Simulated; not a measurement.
# Fe2V4O8, r2SCAN: a self-consistent calculation at fixed positions

Program: an electronic-structure code (development build), plane waves with its own PAW datasets. The cell matches entry 9012329 of the Crystallography Open Database, at 1.045 times its volume per atom.

## Input

Lengths are in Å, energies in eV and positions fractional. Keys for the starting density, mixing and convergence are left out.

```yaml
crystal:
  lattice:
    - [0.0, 4.28897381, 4.28897381]
    - [4.28897381, 0.0, 4.28897381]
    - [4.28897381, 4.28897381, 0.0]
  atoms:
    - { symbol: Fe, position: [0.0, 0.0, 0.0] }
    - { symbol: Fe, position: [0.25, 0.25, 0.25] }
    - { symbol: V, position: [0.625, 0.625, 0.625] }
    - { symbol: V, position: [0.125, 0.625, 0.625] }
    - { symbol: V, position: [0.625, 0.625, 0.125] }
    - { symbol: V, position: [0.625, 0.125, 0.625] }
    - { symbol: O, position: [0.386, 0.386, 0.386] }
    - { symbol: O, position: [0.408, 0.864, 0.864] }
    - { symbol: O, position: [0.386, 0.386, 0.842] }
    - { symbol: O, position: [0.864, 0.408, 0.864] }
    - { symbol: O, position: [0.842, 0.386, 0.386] }
    - { symbol: O, position: [0.864, 0.864, 0.864] }
    - { symbol: O, position: [0.386, 0.842, 0.386] }
    - { symbol: O, position: [0.864, 0.864, 0.408] }
kpoints:
  mp_grid: { grid: [4, 4, 4], shift: [0.0, 0.0, 0.0] }
magnetization:
  spin_polarized: false
scf:
  occupations: { method: fermi_dirac, width: 0.0924 }
  lower_state_search: "off"
hamiltonian:
  pseudopotentials: { kind: paw }
  xc: r2scan
basis:
  ecutwfc: 500
```

## Result

- Free energy: -25191.4582 eV per cell, -1799.3899 eV per atom (its zero depends on the PAW datasets)
- Energy extrapolated to zero smearing: -25191.1711 eV per cell
- Valence electrons: 132
- k-points at the start of the run: 8
- Spin: not polarised

Electrons near each atom are the smooth valence density's integral over a sphere (radii in Å: Fe 1.40, V 1.40, O 0.95). The spheres may overlap, only waves up to 11 Å⁻¹ are summed, and the values aren't ionic charges.

| Atom | Electrons |
|---|---|
| Fe 1 | 15.60 |
| Fe 2 | 15.60 |
| V 3 | 12.56 |
| V 4 | 12.56 |
| V 5 | 12.56 |
| V 6 | 12.56 |
| O 7 | 5.72 |
| O 8 | 5.72 |
| O 9 | 5.72 |
| O 10 | 5.72 |
| O 11 | 5.72 |
| O 12 | 5.72 |
| O 13 | 5.72 |
| O 14 | 5.72 |

Long-wave Fourier components of the smooth valence density, as its integral over the cell times exp(-iG·r), in electrons:

| h k l | d, Å | Re | Im |
|---|---|---|---|
| 0 0 1 | 4.952 | -4.39 | 4.39 |
| 0 1 0 | 4.952 | -4.39 | 4.39 |
| 1 0 0 | 4.952 | -4.39 | 4.39 |
| 1 1 1 | 4.952 | -4.39 | -4.39 |
| 0 1 -1 | 3.033 | 23.6 | 0.00 |
| 1 0 -1 | 3.033 | 23.6 | 0.00 |
| 1 1 2 | 3.033 | 23.6 | 0.00 |
| 1 2 1 | 3.033 | 23.6 | 0.00 |
| 1 -1 0 | 3.033 | 23.6 | 0.00 |
| 2 1 1 | 3.033 | 23.6 | 0.00 |
| 0 1 2 | 2.586 | 20.0 | 20.0 |
| 0 2 1 | 2.586 | 20.0 | 20.0 |
| 1 0 2 | 2.586 | 20.0 | 20.0 |
| 1 1 -1 | 2.586 | 20.0 | -20.0 |

This state isn't known to be the ground state.
